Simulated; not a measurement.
# Tb2Cl2O4H4, r2SCAN: a self-consistent calculation at fixed positions

Program: an electronic-structure code (development build), plane waves with its own PAW datasets. The cell is strained, with displaced atoms. It was generated, and needn't be a real material.

## Input

Lengths are in Å, energies in eV and positions fractional. Keys for the starting density, mixing and convergence are left out.

```yaml
crystal:
  lattice:
    - [6.231852, -0.027093, 0.031143]
    - [-0.016334, 3.774134, -0.042993]
    - [-2.306322, -0.062245, 6.340038]
  atoms:
    - { symbol: Tb, position: [0.304265, 0.275531, 0.139673] }
    - { symbol: Tb, position: [0.702332, 0.733651, 0.87249] }
    - { symbol: Cl, position: [0.236485, 0.743213, 0.435809] }
    - { symbol: Cl, position: [0.749513, 0.250212, 0.571722] }
    - { symbol: O, position: [0.101079, 0.747213, 0.88934] }
    - { symbol: O, position: [0.927113, 0.256165, 0.089667] }
    - { symbol: H, position: [0.1337, 0.746015, 0.769991] }
    - { symbol: H, position: [0.890368, 0.243925, 0.236673] }
    - { symbol: O, position: [0.573588, 0.752012, 0.193323] }
    - { symbol: O, position: [0.444676, 0.243981, 0.834656] }
    - { symbol: H, position: [0.695699, 0.760507, 0.315622] }
    - { symbol: H, position: [0.306664, 0.246204, 0.676821] }
kpoints:
  mp_grid: { grid: [3, 5, 3], shift: [0.5, 0.5, 0.0] }
magnetization:
  spin_polarized: false
scf:
  occupations: { method: fermi_dirac }
  lower_state_search: standard
hamiltonian:
  pseudopotentials: { kind: paw }
  xc: r2scan
basis:
  ecutwfc: 500
```

## Result

- Free energy: -24422.4375 eV per cell, -2035.2031 eV per atom (its zero depends on the PAW datasets)
- Energy extrapolated to zero smearing: -24422.4369 eV per cell
- Valence electrons: 80
- k-points at the start of the run: 23
- Spin: not polarised

Electrons near each atom are the smooth valence density's integral over a sphere (radii in Å: Tb 1.40, Cl 1.28, O 0.95, H 0.66). The spheres may overlap, only waves up to 11 Å⁻¹ are summed, and the values aren't ionic charges.

| Atom | Electrons |
|---|---|
| Tb 1 | 16.60 |
| Tb 2 | 16.57 |
| Cl 3 | 6.26 |
| Cl 4 | 6.26 |
| O 5 | 5.93 |
| O 6 | 5.78 |
| H 7 | 1.27 |
| H 8 | 0.78 |
| O 9 | 5.92 |
| O 10 | 5.75 |
| H 11 | 1.20 |
| H 12 | 0.73 |

Long-wave Fourier components of the smooth valence density, as its integral over the cell times exp(-iG·r), in electrons:

| h k l | d, Å | Re | Im |
|---|---|---|---|
| 0 0 1 | 6.350 | 24.5 | -0.38 |
| 1 0 0 | 5.867 | -9.74 | -0.12 |
| 1 0 -1 | 5.289 | 13.6 | -0.37 |
| 0 1 0 | 3.773 | -3.67 | 0.17 |
| 1 0 1 | 3.728 | -16.5 | 1.14 |
| 1 0 -2 | 3.296 | 18.6 | 1.52 |
| 0 1 -1 | 3.277 | 9.76 | -1.13 |
| 0 1 1 | 3.212 | -13.7 | 0.37 |
| 1 -1 0 | 3.197 | 14.6 | 0.22 |
| 0 0 2 | 3.175 | -2.32 | 1.44 |
| 1 1 0 | 3.151 | -13.4 | 1.27 |
| 2 0 -1 | 3.089 | -8.83 | 1.02 |
| 1 1 -1 | 3.079 | -12.7 | -1.60 |
| 1 -1 -1 | 3.065 | 8.87 | 2.40 |

This state isn't known to be the ground state.
